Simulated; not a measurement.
# Pb2Cs2H4O8, r2SCAN: a self-consistent calculation at fixed positions

Program: an electronic-structure code (development build), plane waves with its own PAW datasets. The cell is a known structure type with other elements put in, then strained and with its atoms displaced. It was generated, and needn't be a real material.

## Input

Lengths are in Å, energies in eV and positions fractional. Keys for the starting density, mixing and convergence are left out.

```yaml
crystal:
  lattice:
    - [6.344984, -0.040261, 4.674911]
    - [-0.010178, 6.406691, -0.041044]
    - [-1.59945, -0.027548, 4.636438]
  atoms:
    - { symbol: Pb, position: [0.244442, 0.751265, 0.282004] }
    - { symbol: Pb, position: [0.751804, 0.243142, 0.707221] }
    - { symbol: Cs, position: [0.258885, 0.252943, 0.791952] }
    - { symbol: Cs, position: [0.735955, 0.748014, 0.210001] }
    - { symbol: H, position: [0.411726, 0.753533, 0.792335] }
    - { symbol: H, position: [0.587442, 0.25126, 0.21231] }
    - { symbol: O, position: [0.40301, 0.748821, 0.002251] }
    - { symbol: O, position: [0.601237, 0.253435, 0.99545] }
    - { symbol: O, position: [0.332318, 0.746728, 0.529566] }
    - { symbol: O, position: [0.667934, 0.246022, 0.477659] }
    - { symbol: H, position: [0.997624, 0.500398, 0.503953] }
    - { symbol: H, position: [0.999129, 0.999118, 0.501974] }
    - { symbol: O, position: [0.128816, 0.544943, 0.28814] }
    - { symbol: O, position: [0.866389, 0.05449, 0.713071] }
    - { symbol: O, position: [0.871225, 0.45148, 0.710721] }
    - { symbol: O, position: [0.127357, 0.949642, 0.297247] }
kpoints:
  mp_grid: { grid: [3, 3, 4], shift: [0.5, 0.0, 0.5] }
magnetization:
  spin_polarized: false
scf:
  occupations: { method: fermi_dirac, width: 0.011 }
  lower_state_search: "off"
hamiltonian:
  pseudopotentials: { kind: paw }
  xc: r2scan
basis:
  ecutwfc: 500
```

## Result

- Free energy: -39770.9996 eV per cell, -2485.6875 eV per atom (its zero depends on the PAW datasets)
- Energy extrapolated to zero smearing: -39770.9941 eV per cell
- Valence electrons: 98
- k-points at the start of the run: 18
- Spin: not polarised

Electrons near each atom are the smooth valence density's integral over a sphere (radii in Å: Pb 1.40, Cs 1.40, H 0.66, O 0.95). The spheres may overlap, only waves up to 11 Å⁻¹ are summed, and the values aren't ionic charges.

| Atom | Electrons |
|---|---|
| Pb 1 | 17.35 |
| Pb 2 | 17.98 |
| Cs 3 | 6.69 |
| Cs 4 | 6.69 |
| H 5 | 0.95 |
| H 6 | 0.89 |
| O 7 | 6.37 |
| O 8 | 6.36 |
| O 9 | 6.14 |
| O 10 | 6.37 |
| H 11 | 0.75 |
| H 12 | 0.74 |
| O 13 | 6.16 |
| O 14 | 6.30 |
| O 15 | 6.12 |
| O 16 | 6.22 |

Long-wave Fourier components of the smooth valence density, as its integral over the cell times exp(-iG·r), in electrons:

| h k l | d, Å | Re | Im |
|---|---|---|---|
| 1 0 0 | 7.522 | 0.57 | 0.23 |
| 0 1 0 | 6.406 | 0.06 | -0.19 |
| 1 -1 0 | 4.895 | -31.3 | 0.85 |
| 1 1 0 | 4.860 | 31.1 | 0.51 |
| 0 0 1 | 4.681 | -8.36 | 0.22 |
| 1 0 1 | 4.644 | -31.8 | -0.78 |
| 0 1 -1 | 3.795 | -29.8 | 0.23 |
| 1 -1 1 | 3.783 | 4.14 | -0.30 |
| 0 1 1 | 3.764 | 28.6 | 0.85 |
| 2 0 0 | 3.761 | -27.7 | -0.78 |
| 1 1 1 | 3.737 | -5.00 | -0.08 |
| 1 0 -1 | 3.530 | 12.6 | -0.05 |
| 2 0 1 | 3.482 | -13.9 | -0.14 |
| 2 -1 0 | 3.254 | 10.3 | -0.58 |

This state isn't known to be the ground state.
